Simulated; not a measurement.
# K3F6, PBEsol: a self-consistent calculation at fixed positions

Program: an electronic-structure code (development build), plane waves with its own PAW datasets. The cell is a crystal's, with a point defect. It was generated, and needn't be a real material.

## Input

Lengths are in Å, energies in eV and positions fractional. Keys for the starting density, mixing and convergence are left out.

```yaml
crystal:
  lattice:
    - [-0.013357, 4.167133, 4.165681]
    - [4.175202, -0.007047, 4.159371]
    - [4.17374, 4.159361, -0.005585]
  atoms:
    - { symbol: K, position: [0.259687, 0.242494, 0.249072] }
    - { symbol: K, position: [0.74948, 0.756268, 0.752403] }
    - { symbol: K, position: [0.502412, 0.501535, 0.500088] }
    - { symbol: F, position: [0.791084, 0.219882, 0.215309] }
    - { symbol: F, position: [0.229735, 0.777283, 0.205135] }
    - { symbol: F, position: [0.219004, 0.780121, 0.779647] }
    - { symbol: F, position: [0.775275, 0.223624, 0.773905] }
    - { symbol: F, position: [0.223905, 0.223093, 0.776045] }
    - { symbol: F, position: [0.773966, 0.784765, 0.214446] }
kpoints:
  mp_grid: { grid: [4, 4, 4], shift: [0.5, 0.0, 0.0] }
magnetization:
  spin_polarized: false
scf:
  occupations: { method: fermi_dirac }
  lower_state_search: "off"
hamiltonian:
  pseudopotentials: { kind: paw }
  xc: pbesol
total_charge: 1
basis:
  ecutwfc: 420
```

## Result

- Free energy: -9347.5529 eV per cell, -1038.6170 eV per atom (its zero depends on the PAW datasets)
- Energy extrapolated to zero smearing: -9347.1990 eV per cell
- Valence electrons: 68
- k-points at the start of the run: 32
- Spin: not polarised

Electrons near each atom are the smooth valence density's integral over a sphere (radii in Å: K 1.40, F 0.96). The spheres may overlap, only waves up to 11 Å⁻¹ are summed, and the values aren't ionic charges.

| Atom | Electrons |
|---|---|
| K 1 | 7.78 |
| K 2 | 7.78 |
| K 3 | 8.04 |
| F 4 | 6.40 |
| F 5 | 6.39 |
| F 6 | 6.40 |
| F 7 | 6.41 |
| F 8 | 6.40 |
| F 9 | 6.40 |

Long-wave Fourier components of the smooth valence density, as its integral over the cell times exp(-iG·r), in electrons:

| h k l | d, Å | Re | Im |
|---|---|---|---|
| 1 0 0 | 4.827 | -0.64 | 0.02 |
| 0 1 0 | 4.817 | 0.72 | -0.01 |
| 0 0 1 | 4.815 | 1.02 | 0.30 |
| 1 1 1 | 4.806 | -0.66 | 0.29 |
| 0 1 1 | 4.181 | 6.81 | 0.60 |
| 1 0 1 | 4.167 | 6.68 | 0.01 |
| 1 1 0 | 4.165 | 6.62 | -0.25 |
| 1 -1 0 | 2.957 | 5.67 | 0.43 |
| 1 0 -1 | 2.955 | 5.82 | -0.48 |
| 1 2 1 | 2.947 | 5.53 | 0.33 |
| 1 1 2 | 2.946 | 5.86 | -1.12 |
| 2 1 1 | 2.946 | 5.33 | -1.79 |
| 0 1 -1 | 2.946 | 5.83 | 1.08 |
| 1 -1 -1 | 2.524 | -6.67 | 0.20 |

This state isn't known to be the ground state.
